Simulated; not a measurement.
# Mn4CdYb, revPBE: a self-consistent calculation at fixed positions

Program: an electronic-structure code (development build), plane waves with its own PAW datasets. The cell is a known structure type with other elements put in, then strained and with its atoms displaced. It was generated, and needn't be a real material.

## Input

Lengths are in Å, energies in eV and positions fractional. Keys for the starting density, mixing and convergence are left out.

```yaml
crystal:
  lattice:
    - [-0.00908, 3.844204, 3.712341]
    - [3.774348, 0.006546, 3.696716]
    - [3.569728, 3.623959, 0.211165]
  atoms:
    - { symbol: Mn, position: [0.364872, 0.374948, 0.402739] }
    - { symbol: Mn, position: [0.858276, 0.425705, 0.381083] }
    - { symbol: Mn, position: [0.366463, 0.395827, 0.893138] }
    - { symbol: Mn, position: [0.393851, 0.884022, 0.407467] }
    - { symbol: Cd, position: [0.019963, 0.977036, 0.036211] }
    - { symbol: Yb, position: [0.782906, 0.742281, 0.742147] }
kpoints:
  mp_grid: { grid: [4, 4, 5], shift: [0.5, 0.0, 0.5] }
magnetization:
  spin_polarized: false
scf:
  occupations: { method: cold, width: 0.2755 }
  lower_state_search: "off"
hamiltonian:
  pseudopotentials: { kind: paw }
  xc: revpbe
basis:
  ecutwfc: 420
```

## Result

- Free energy: -37669.3191 eV per cell, -6278.2198 eV per atom (its zero depends on the PAW datasets)
- Energy extrapolated to zero smearing: -37669.4492 eV per cell
- Valence electrons: 104
- k-points at the start of the run: 40
- Spin: not polarised

Electrons near each atom are the smooth valence density's integral over a sphere (radii in Å: Mn 1.40, Cd 1.40, Yb 1.40). The spheres may overlap, only waves up to 11 Å⁻¹ are summed, and the values aren't ionic charges.

| Atom | Electrons |
|---|---|
| Mn 1 | 14.52 |
| Mn 2 | 14.55 |
| Mn 3 | 14.60 |
| Mn 4 | 14.54 |
| Cd 5 | 18.86 |
| Yb 6 | 22.19 |

Long-wave Fourier components of the smooth valence density, as its integral over the cell times exp(-iG·r), in electrons:

| h k l | d, Å | Re | Im |
|---|---|---|---|
| 1 0 0 | 4.320 | 1.72 | 0.53 |
| 1 1 1 | 4.315 | 3.40 | -0.12 |
| 0 1 0 | 4.299 | -5.30 | 8.22 |
| 0 0 1 | 3.990 | -4.94 | 1.17 |
| 1 0 1 | 3.720 | 1.26 | -3.01 |
| 0 1 1 | 3.668 | -2.81 | -3.22 |
| 1 1 0 | 3.590 | -7.19 | 3.50 |
| 1 -1 0 | 2.694 | 27.5 | -8.17 |
| 2 1 1 | 2.670 | 25.0 | -12.9 |
| 1 2 1 | 2.641 | 26.2 | -4.84 |
| 1 1 2 | 2.537 | 24.2 | -8.26 |
| 0 1 -1 | 2.504 | 25.1 | 2.09 |
| 1 0 -1 | 2.496 | 25.5 | -2.37 |
| 2 0 1 | 2.301 | 14.3 | -30.7 |

This state isn't known to be the ground state.
